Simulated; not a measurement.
# B2Si4Ni12, PBE: a self-consistent calculation at fixed positions

Program: an electronic-structure code (development build), plane waves with its own PAW datasets. The cell is strained, with displaced atoms. It was generated, and needn't be a real material.

## Input

Lengths are in Å, energies in eV and positions fractional. Keys for the starting density, mixing and convergence are left out.

```yaml
crystal:
  lattice:
    - [6.375474, -0.00102, -0.083459]
    - [-3.18862, 5.391026, 0.148974]
    - [-0.079152, 0.117445, 5.699203]
  atoms:
    - { symbol: B, position: [0.997477, 0.997383, 0.252535] }
    - { symbol: B, position: [0.007721, 0.999964, 0.740831] }
    - { symbol: Si, position: [0.323384, 0.653383, 0.007453] }
    - { symbol: Si, position: [0.339339, 0.673589, 0.503941] }
    - { symbol: Si, position: [0.669601, 0.327818, 0.986209] }
    - { symbol: Si, position: [0.679363, 0.336836, 0.504599] }
    - { symbol: Ni, position: [0.608607, 0.995121, 0.249895] }
    - { symbol: Ni, position: [0.605013, 0.002091, 0.752406] }
    - { symbol: Ni, position: [0.397095, 0.403099, 0.253408] }
    - { symbol: Ni, position: [0.383101, 0.385203, 0.750574] }
    - { symbol: Ni, position: [0.990155, 0.604685, 0.242492] }
    - { symbol: Ni, position: [0.992421, 0.602961, 0.744646] }
    - { symbol: Ni, position: [0.257914, 0.008665, 0.003568] }
    - { symbol: Ni, position: [0.240992, 0.007315, 0.51009] }
    - { symbol: Ni, position: [0.753463, 0.753328, 0.994317] }
    - { symbol: Ni, position: [0.741262, 0.746724, 0.501216] }
    - { symbol: Ni, position: [0.997493, 0.237329, 0.001011] }
    - { symbol: Ni, position: [0.999306, 0.240341, 0.503354] }
kpoints:
  mp_grid: { grid: [4, 4, 3], shift: [0.5, 0.5, 0.5] }
magnetization:
  spin_polarized: false
scf:
  occupations: { method: fermi_dirac }
  lower_state_search: "off"
hamiltonian:
  pseudopotentials: { kind: paw }
  xc: pbe
basis:
  ecutwfc: 420
```

## Result

- Free energy: -72939.6447 eV per cell, -4052.2025 eV per atom (its zero depends on the PAW datasets)
- Energy extrapolated to zero smearing: -72939.4903 eV per cell
- Valence electrons: 238
- k-points at the start of the run: 24
- Spin: not polarised

Electrons near each atom are the smooth valence density's integral over a sphere (radii in Å: B 1.15, Si 1.40, Ni 1.38). The spheres may overlap, only waves up to 11 Å⁻¹ are summed, and the values aren't ionic charges.

| Atom | Electrons |
|---|---|
| B 1 | 2.89 |
| B 2 | 2.99 |
| Si 3 | 3.79 |
| Si 4 | 3.78 |
| Si 5 | 3.82 |
| Si 6 | 3.82 |
| Ni 7 | 17.95 |
| Ni 8 | 18.01 |
| Ni 9 | 17.94 |
| Ni 10 | 17.97 |
| Ni 11 | 17.90 |
| Ni 12 | 17.98 |
| Ni 13 | 17.98 |
| Ni 14 | 18.08 |
| Ni 15 | 17.98 |
| Ni 16 | 18.07 |
| Ni 17 | 18.06 |
| Ni 18 | 18.08 |

Long-wave Fourier components of the smooth valence density, as its integral over the cell times exp(-iG·r), in electrons:

| h k l | d, Å | Re | Im |
|---|---|---|---|
| 0 0 1 | 5.694 | 0.03 | 1.90 |
| 1 0 0 | 5.487 | 13.7 | 1.70 |
| 1 -1 0 | 5.484 | 17.9 | 0.78 |
| 0 1 0 | 5.387 | 15.2 | -1.63 |
| 1 -1 -1 | 4.040 | -3.69 | -0.42 |
| 0 1 1 | 3.995 | 3.00 | 1.49 |
| 1 0 -1 | 3.956 | -1.65 | -0.55 |
| 1 0 1 | 3.946 | 1.07 | 1.18 |
| 1 -1 1 | 3.866 | -0.47 | -0.84 |
| 0 1 -1 | 3.837 | -0.98 | -1.53 |
| 2 -1 0 | 3.187 | -54.7 | -11.1 |
| 1 1 0 | 3.130 | -58.2 | 3.78 |
| 1 -2 0 | 3.128 | -54.4 | 9.22 |
| 0 0 2 | 2.847 | 1.01 | -3.53 |

This state isn't known to be the ground state.
